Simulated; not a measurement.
# Pd6Gd2, PBE: a self-consistent calculation at fixed positions

Program: an electronic-structure code (development build), plane waves with its own PAW datasets. The cell matches entry 1522422 of the Crystallography Open Database, at 1.042 times its volume per atom.

## Input

Lengths are in Å, energies in eV and positions fractional. Keys for the starting density, mixing and convergence are left out.

```yaml
crystal:
  lattice:
    - [4.13655707, 4.13655707, 0.0]
    - [0.0, 4.13655707, 4.13655707]
    - [4.13655707, 0.0, 4.13655707]
  atoms:
    - { symbol: Pd, position: [0.0, 0.5, 0.0], spin: 1.0 }
    - { symbol: Pd, position: [0.5, 0.0, 0.5], spin: -1.0 }
    - { symbol: Pd, position: [0.0, 0.0, 0.5], spin: 1.0 }
    - { symbol: Pd, position: [0.5, 0.5, 0.0], spin: -1.0 }
    - { symbol: Pd, position: [0.0, 0.5, 0.5], spin: 1.0 }
    - { symbol: Pd, position: [0.5, 0.0, 0.0], spin: -1.0 }
    - { symbol: Gd, position: [0.0, 0.0, 0.0], spin: 7.0 }
    - { symbol: Gd, position: [0.5, 0.5, 0.5], spin: -7.0 }
kpoints:
  mp_grid: { grid: [4, 4, 4], shift: [0.0, 0.0, 0.0] }
magnetization:
  spin_polarized: true
scf:
  occupations: { method: cold, width: 0.0237 }
hamiltonian:
  pseudopotentials: { kind: paw }
  xc: pbe
basis:
  ecutwfc: 420
```

## Result

- Free energy: -60508.3026 eV per cell, -7563.5378 eV per atom (its zero depends on the PAW datasets)
- Energy extrapolated to zero smearing: -60508.3029 eV per cell
- Valence electrons: 144
- k-points at the start of the run: 13
- Spin: collinear
- Total spin moment of the cell: about 0.0 μB

Electrons near each atom are the smooth valence density's integral over a sphere (radii in Å: Pd 1.40, Gd 1.40). The spheres may overlap, only waves up to 11 Å⁻¹ are summed, and the values aren't ionic charges. The spin moments are the program's own, from other spheres that don't overlap.

| Atom | Electrons | Spin moment, μB |
|---|---|---|
| Pd 1 | 17.30 | 0.00 |
| Pd 2 | 17.30 | 0.00 |
| Pd 3 | 17.30 | 0.00 |
| Pd 4 | 17.30 | 0.00 |
| Pd 5 | 17.30 | 0.00 |
| Pd 6 | 17.30 | 0.00 |
| Gd 7 | 15.87 | 6.94 |
| Gd 8 | 15.87 | -6.94 |

Long-wave Fourier components of the smooth valence density, as its integral over the cell times exp(-iG·r), in electrons:

| h k l | d, Å | Re | Im |
|---|---|---|---|
| 0 1 1 | 4.137 | -2.33 | 0.00 |
| 1 0 1 | 4.137 | -2.33 | 0.00 |
| 1 1 0 | 4.137 | -2.33 | 0.00 |
| 0 1 -1 | 2.925 | -2.47 | 0.00 |
| 1 0 -1 | 2.925 | -2.47 | 0.00 |
| 1 1 2 | 2.925 | -2.47 | 0.00 |
| 1 2 1 | 2.925 | -2.47 | 0.00 |
| 1 -1 0 | 2.925 | -2.47 | 0.00 |
| 2 1 1 | 2.925 | -2.47 | 0.00 |
| 0 0 2 | 2.388 | 72.5 | 0.00 |
| 0 2 0 | 2.388 | 72.5 | 0.00 |
| 2 0 0 | 2.388 | 72.5 | 0.00 |
| 2 2 2 | 2.388 | 72.5 | 0.00 |
| 0 2 2 | 2.068 | 60.3 | 0.00 |

This state isn't known to be the ground state.
